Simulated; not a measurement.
# Mo2Sb4, PBE: a self-consistent calculation at fixed positions

Program: an electronic-structure code (development build), plane waves with its own PAW datasets. The cell is disordered. It was generated, and needn't be a real material.

## Input

Lengths are in Å, energies in eV and positions fractional. Keys for the starting density, mixing and convergence are left out.

```yaml
crystal:
  lattice:
    - [5.178343, -0.24924, 0.068534]
    - [-1.245276, 5.18926, -0.064802]
    - [-0.309315, -0.616622, 4.977891]
  atoms:
    - { symbol: Mo, position: [0.177298, 0.055156, 0.174837] }
    - { symbol: Mo, position: [0.14953, 0.362998, 0.698645] }
    - { symbol: Sb, position: [0.595787, 0.160443, 0.810627] }
    - { symbol: Sb, position: [0.958491, 0.502151, 0.207311] }
    - { symbol: Sb, position: [0.530317, 0.706179, 0.110025] }
    - { symbol: Sb, position: [0.869568, 0.761642, 0.692228] }
kpoints:
  mp_grid: { grid: [4, 4, 4], shift: [0.5, 0.0, 0.0] }
magnetization:
  spin_polarized: false
scf:
  occupations: { method: fermi_dirac }
  lower_state_search: "off"
hamiltonian:
  pseudopotentials: { kind: paw }
  xc: pbe
basis:
  ecutwfc: 420
```

## Result

- Free energy: -35844.8732 eV per cell, -5974.1455 eV per atom (its zero depends on the PAW datasets)
- Energy extrapolated to zero smearing: -35844.7753 eV per cell
- Valence electrons: 88
- k-points at the start of the run: 32
- Spin: not polarised

Electrons near each atom are the smooth valence density's integral over a sphere (radii in Å: Mo 1.40, Sb 1.40). The spheres may overlap, only waves up to 11 Å⁻¹ are summed, and the values aren't ionic charges.

| Atom | Electrons |
|---|---|
| Mo 1 | 12.46 |
| Mo 2 | 12.55 |
| Sb 3 | 13.22 |
| Sb 4 | 13.38 |
| Sb 5 | 13.24 |
| Sb 6 | 13.26 |

Long-wave Fourier components of the smooth valence density, as its integral over the cell times exp(-iG·r), in electrons:

| h k l | d, Å | Re | Im |
|---|---|---|---|
| 0 1 0 | 5.077 | -4.80 | 1.35 |
| 0 0 1 | 4.975 | 14.1 | 3.79 |
| 1 0 0 | 4.962 | 9.52 | 2.05 |
| 1 -1 0 | 4.203 | 2.38 | -1.60 |
| 0 1 -1 | 3.819 | -6.18 | -2.43 |
| 1 0 -1 | 3.661 | -1.71 | 3.10 |
| 1 0 1 | 3.382 | -18.4 | -2.52 |
| 0 1 1 | 3.337 | 10.7 | 5.44 |
| 1 -1 1 | 3.283 | -3.83 | 2.69 |
| 1 -1 -1 | 3.143 | -1.94 | -0.06 |
| 1 1 0 | 3.128 | -21.1 | -2.86 |
| 1 1 -1 | 2.822 | 30.9 | -4.32 |
| 1 -2 0 | 2.580 | 7.64 | -22.6 |
| 0 2 0 | 2.539 | -5.88 | -7.71 |

This state isn't known to be the ground state.
